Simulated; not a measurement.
# H2C2O6, a composed functional: a self-consistent calculation at fixed positions

Program: an electronic-structure code (development build), plane waves with its own PAW datasets. The cell is a known structure type with other elements put in, then strained and with its atoms displaced. It was generated, and needn't be a real material.

## Input

Lengths are in Å, energies in eV and positions fractional. Keys for the starting density, mixing and convergence are left out.

```yaml
crystal:
  lattice:
    - [2.198492, 3.785846, 0.004613]
    - [-2.209324, 3.7921, 0.006584]
    - [0.001434, -2.518843, 4.899016]
  atoms:
    - { symbol: H, position: [0.034371, 0.99144, 0.004908] }
    - { symbol: H, position: [0.471355, 0.501251, 0.480734] }
    - { symbol: C, position: [0.246781, 0.275071, 0.752525] }
    - { symbol: C, position: [0.750471, 0.77316, 0.26056] }
    - { symbol: O, position: [0.516166, 0.991124, 0.74984] }
    - { symbol: O, position: [0.237725, 0.524113, 0.765361] }
    - { symbol: O, position: [0.002399, 0.228636, 0.744226] }
    - { symbol: O, position: [0.481003, 0.028364, 0.253529] }
    - { symbol: O, position: [0.775663, 0.464881, 0.253426] }
    - { symbol: O, position: [0.017911, 0.760256, 0.238324] }
kpoints:
  mp_grid: { grid: [5, 5, 4], shift: [0.5, 0.5, 0.0] }
magnetization:
  spin_polarized: false
scf:
  occupations: { method: fermi_dirac }
  lower_state_search: "off"
hamiltonian:
  pseudopotentials: { kind: paw }
  xc:
    exchange: { pbe: { weight: 1.0, kappa: 0.895, mu: 0.2739 } }
    correlation: pbe
basis:
  ecutwfc: 420
```

## Result

- Free energy: -3954.1051 eV per cell, -395.4105 eV per atom (its zero depends on the PAW datasets)
- Energy extrapolated to zero smearing: -3954.0437 eV per cell
- Valence electrons: 46
- k-points at the start of the run: 51
- Spin: not polarised

Electrons near each atom are the smooth valence density's integral over a sphere (radii in Å: H 0.66, C 1.06, O 0.95). The spheres may overlap, only waves up to 11 Å⁻¹ are summed, and the values aren't ionic charges.

| Atom | Electrons |
|---|---|
| H 1 | 0.29 |
| H 2 | 0.30 |
| C 3 | 8.04 |
| C 4 | 6.95 |
| O 5 | 5.92 |
| O 6 | 6.31 |
| O 7 | 6.03 |
| O 8 | 6.06 |
| O 9 | 5.81 |
| O 10 | 5.98 |

Long-wave Fourier components of the smooth valence density, as its integral over the cell times exp(-iG·r), in electrons:

| h k l | d, Å | Re | Im |
|---|---|---|---|
| 0 0 1 | 4.903 | 0.33 | -0.12 |
| 0 1 0 | 3.695 | 1.00 | -0.88 |
| 1 0 0 | 3.685 | 1.23 | -0.99 |
| 1 1 -1 | 3.667 | 0.32 | 1.25 |
| 0 1 -1 | 3.383 | -10.5 | 0.80 |
| 1 0 -1 | 3.379 | -11.1 | -0.52 |
| 1 1 0 | 3.372 | -10.9 | 1.13 |
| 0 1 1 | 2.650 | 9.32 | 0.09 |
| 1 0 1 | 2.645 | 11.2 | -0.85 |
| 1 1 -2 | 2.635 | 10.8 | -0.42 |
| 0 0 2 | 2.451 | -25.2 | 0.57 |
| 0 1 -2 | 2.327 | -0.85 | 1.59 |
| 1 1 1 | 2.327 | 0.15 | 0.51 |
| 1 0 -2 | 2.327 | -1.24 | 1.49 |

This state isn't known to be the ground state.
